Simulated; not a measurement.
# Na2As4In2K4, a composed functional: a self-consistent calculation at fixed positions

Program: an electronic-structure code (development build), plane waves with its own PAW datasets. The cell is a slab in vacuum. It was generated, and needn't be a real material.

## Input

Lengths are in Å, energies in eV and positions fractional. Keys for the starting density, mixing and convergence are left out.

```yaml
crystal:
  lattice:
    - [6.784715, 0.0, 0.0]
    - [-3.347124, 8.245171, 0.0]
    - [0.0, 0.0, 17.515744]
  atoms:
    - { symbol: Na, position: [0.859777, 0.242474, 0.25406] }
    - { symbol: Na, position: [0.364818, 0.235604, 0.247133] }
    - { symbol: As, position: [0.652781, 0.312887, 0.115348] }
    - { symbol: As, position: [0.415476, 0.83125, 0.033135] }
    - { symbol: As, position: [0.974984, 0.973303, 0.182774] }
    - { symbol: As, position: [0.236994, 0.497276, 0.313935] }
    - { symbol: In, position: [0.279009, 0.07643, 0.075248] }
    - { symbol: In, position: [0.785395, 0.072141, 0.077728] }
    - { symbol: K, position: [0.849711, 0.688298, 0.040798] }
    - { symbol: K, position: [0.212493, 0.444742, 0.102622] }
    - { symbol: K, position: [0.790464, 0.608864, 0.27031] }
    - { symbol: K, position: [0.4214, 0.861486, 0.224733] }
kpoints:
  mp_grid: { grid: [3, 3, 1], shift: [0.0, 0.5, 0.0] }
magnetization:
  spin_polarized: false
scf:
  occupations: { method: fermi_dirac }
  lower_state_search: "off"
hamiltonian:
  pseudopotentials: { kind: paw }
  xc: { exchange: { pbe: 0.36, rpbe: 0.64 }, correlation: lyp }
basis:
  ecutwfc: 420
```

## Result

- Free energy: -39787.3935 eV per cell, -3315.6161 eV per atom (its zero depends on the PAW datasets)
- Energy extrapolated to zero smearing: -39787.2640 eV per cell
- Valence electrons: 140
- k-points at the start of the run: 5
- Spin: not polarised

Electrons near each atom are the smooth valence density's integral over a sphere (radii in Å: Na 1.40, As 1.40, In 1.40, K 1.40). The spheres may overlap, only waves up to 11 Å⁻¹ are summed, and the values aren't ionic charges.

| Atom | Electrons |
|---|---|
| Na 1 | 8.31 |
| Na 2 | 8.31 |
| As 3 | 14.02 |
| As 4 | 13.92 |
| As 5 | 14.09 |
| As 6 | 13.79 |
| In 7 | 11.46 |
| In 8 | 11.50 |
| K 9 | 7.82 |
| K 10 | 7.83 |
| K 11 | 7.82 |
| K 12 | 7.85 |

Long-wave Fourier components of the smooth valence density, as the integral over the cell of the density times exp(-iG·r), in electrons:

| h k l | d, Å | Re | Im |
|---|---|---|---|
| 0 0 1 | 17.516 | 64.1 | -94.4 |
| 0 0 2 | 8.758 | -14.2 | -52.2 |
| 0 1 0 | 8.245 | 11.9 | -10.2 |
| 0 1 1 | 7.460 | 10.9 | -2.46 |
| 0 1 -1 | 7.460 | 39.8 | 1.12 |
| 1 0 0 | 6.287 | -3.31 | -4.94 |
| 1 -1 0 | 6.262 | -5.08 | 5.92 |
| 0 1 2 | 6.003 | 0.72 | -14.7 |
| 0 1 -2 | 6.003 | 25.2 | 42.0 |
| 1 0 1 | 5.917 | -11.4 | 2.55 |
| 1 0 -1 | 5.917 | -4.27 | 9.33 |
| 1 -1 1 | 5.897 | -2.26 | -8.40 |
| 1 -1 -1 | 5.897 | -12.1 | -4.26 |
| 0 0 3 | 5.839 | 7.78 | -14.3 |

This state isn't known to be the ground state.
